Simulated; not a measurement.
# Cu6Ga6S12, a composed functional: a self-consistent calculation at fixed positions

Program: an electronic-structure code (development build), plane waves with its own PAW datasets. The cell is a slab in vacuum. It was generated, and needn't be a real material.

## Input

Lengths are in Å, energies in eV and positions fractional. Keys for the starting density, mixing and convergence are left out.

```yaml
crystal:
  lattice:
    - [5.368755, 0.0, 0.0]
    - [0.195533, 5.201602, 0.0]
    - [0.0, 0.0, 30.92190904]
  atoms:
    - { symbol: Cu, position: [0.864987, 0.183172, 0.31113162], spin: 1.0 }
    - { symbol: Cu, position: [0.359492, 0.627209, 0.48166062], spin: 1.0 }
    - { symbol: Cu, position: [0.806802, 0.14032, 0.64679559], spin: 1.0 }
    - { symbol: Cu, position: [0.828739, 0.649423, 0.39801366], spin: 1.0 }
    - { symbol: Cu, position: [0.338921, 0.164563, 0.55782763], spin: 1.0 }
    - { symbol: Cu, position: [0.845854, 0.662917, 0.725114], spin: 1.0 }
    - { symbol: Ga, position: [0.392704, 0.632316, 0.30392027] }
    - { symbol: Ga, position: [0.769878, 0.134131, 0.48443822] }
    - { symbol: Ga, position: [0.376437, 0.625027, 0.64927352] }
    - { symbol: Ga, position: [0.304058, 0.185086, 0.39763761] }
    - { symbol: Ga, position: [0.84294, 0.550734, 0.56537474] }
    - { symbol: Ga, position: [0.353034, 0.075586, 0.71858676] }
    - { symbol: S, position: [0.986932, 0.473379, 0.274886] }
    - { symbol: S, position: [0.55625, 0.911628, 0.44886161] }
    - { symbol: S, position: [0.116152, 0.378975, 0.60201152] }
    - { symbol: S, position: [0.579766, 0.441164, 0.36208702] }
    - { symbol: S, position: [0.060055, 0.898444, 0.5200014] }
    - { symbol: S, position: [0.691705, 0.364823, 0.68797105] }
    - { symbol: S, position: [0.603908, 0.944465, 0.27839809] }
    - { symbol: S, position: [0.092201, 0.392428, 0.434266] }
    - { symbol: S, position: [0.587198, 0.903019, 0.60424686] }
    - { symbol: S, position: [0.072609, 0.944377, 0.36242362] }
    - { symbol: S, position: [0.571726, 0.37191, 0.51648597] }
    - { symbol: S, position: [0.094148, 0.848429, 0.68029719] }
kpoints:
  mp_grid: { grid: [4, 4, 1], shift: [0.5, 0.0, 0.0] }
magnetization:
  spin_polarized: true
scf:
  occupations: { method: fermi_dirac, width: 0.0112 }
hamiltonian:
  pseudopotentials: { kind: paw }
  xc: { exchange: { slater: 0.88, rpbe: 0.12 }, correlation: lyp }
efield:
  axis: 3
  dipole_correction: true
basis:
  ecutwfc: 420
```

## Result

- Free energy: -71664.2368 eV per cell, -2986.0099 eV per atom (its zero depends on the PAW datasets)
- Energy extrapolated to zero smearing: -71664.2351 eV per cell
- Valence electrons: 264
- k-points at the start of the run: 8
- Spin: collinear

Electrons near each atom are the smooth valence density's integral over a sphere (radii in Å: Cu 1.40, Ga 1.40, S 1.32). The spheres may overlap, only waves up to 11 Å⁻¹ are summed, and the values aren't ionic charges. The spin moments are the program's own, from other spheres that don't overlap.

| Atom | Electrons | Spin moment, μB |
|---|---|---|
| Cu 1 | 19.07 | 0.13 |
| Cu 2 | 19.13 | 0.01 |
| Cu 3 | 19.42 | 0.00 |
| Cu 4 | 18.92 | 0.04 |
| Cu 5 | 19.09 | 0.00 |
| Cu 6 | 18.58 | 0.00 |
| Ga 7 | 12.10 | 0.00 |
| Ga 8 | 13.17 | 0.00 |
| Ga 9 | 12.35 | 0.00 |
| Ga 10 | 12.94 | 0.00 |
| Ga 11 | 12.32 | 0.00 |
| Ga 12 | 11.93 | 0.00 |
| S 13 | 5.25 | 0.11 |
| S 14 | 5.72 | 0.01 |
| S 15 | 5.68 | 0.00 |
| S 16 | 5.53 | 0.04 |
| S 17 | 5.37 | 0.00 |
| S 18 | 6.05 | 0.00 |
| S 19 | 5.28 | 0.07 |
| S 20 | 5.72 | 0.01 |
| S 21 | 5.41 | 0.00 |
| S 22 | 5.45 | 0.03 |
| S 23 | 6.13 | 0.00 |
| S 24 | 5.68 | 0.00 |

Long-wave Fourier components of the smooth valence density, as its integral over the cell times exp(-iG·r), in electrons:

| h k l | d, Å | Re | Im |
|---|---|---|---|
| 0 0 1 | 30.922 | -170 | 10.9 |
| 0 0 2 | 15.461 | 2.84 | -4.02 |
| 0 0 3 | 10.307 | 54.5 | -8.06 |
| 0 0 4 | 7.731 | 3.18 | 5.51 |
| 0 0 5 | 6.184 | -42.4 | 4.54 |
| 1 0 0 | 5.365 | -2.08 | 20.3 |
| 1 0 1 | 5.286 | 6.75 | -7.60 |
| 1 0 -1 | 5.286 | 9.06 | -1.71 |
| 0 1 0 | 5.202 | -7.59 | -7.42 |
| 0 0 6 | 5.154 | 7.67 | -3.93 |
| 0 1 1 | 5.130 | 1.67 | 17.0 |
| 0 1 -1 | 5.130 | 11.5 | 2.54 |
| 1 0 2 | 5.069 | -18.8 | -14.5 |
| 1 0 -2 | 5.069 | -15.1 | -27.3 |

This state isn't known to be the ground state.
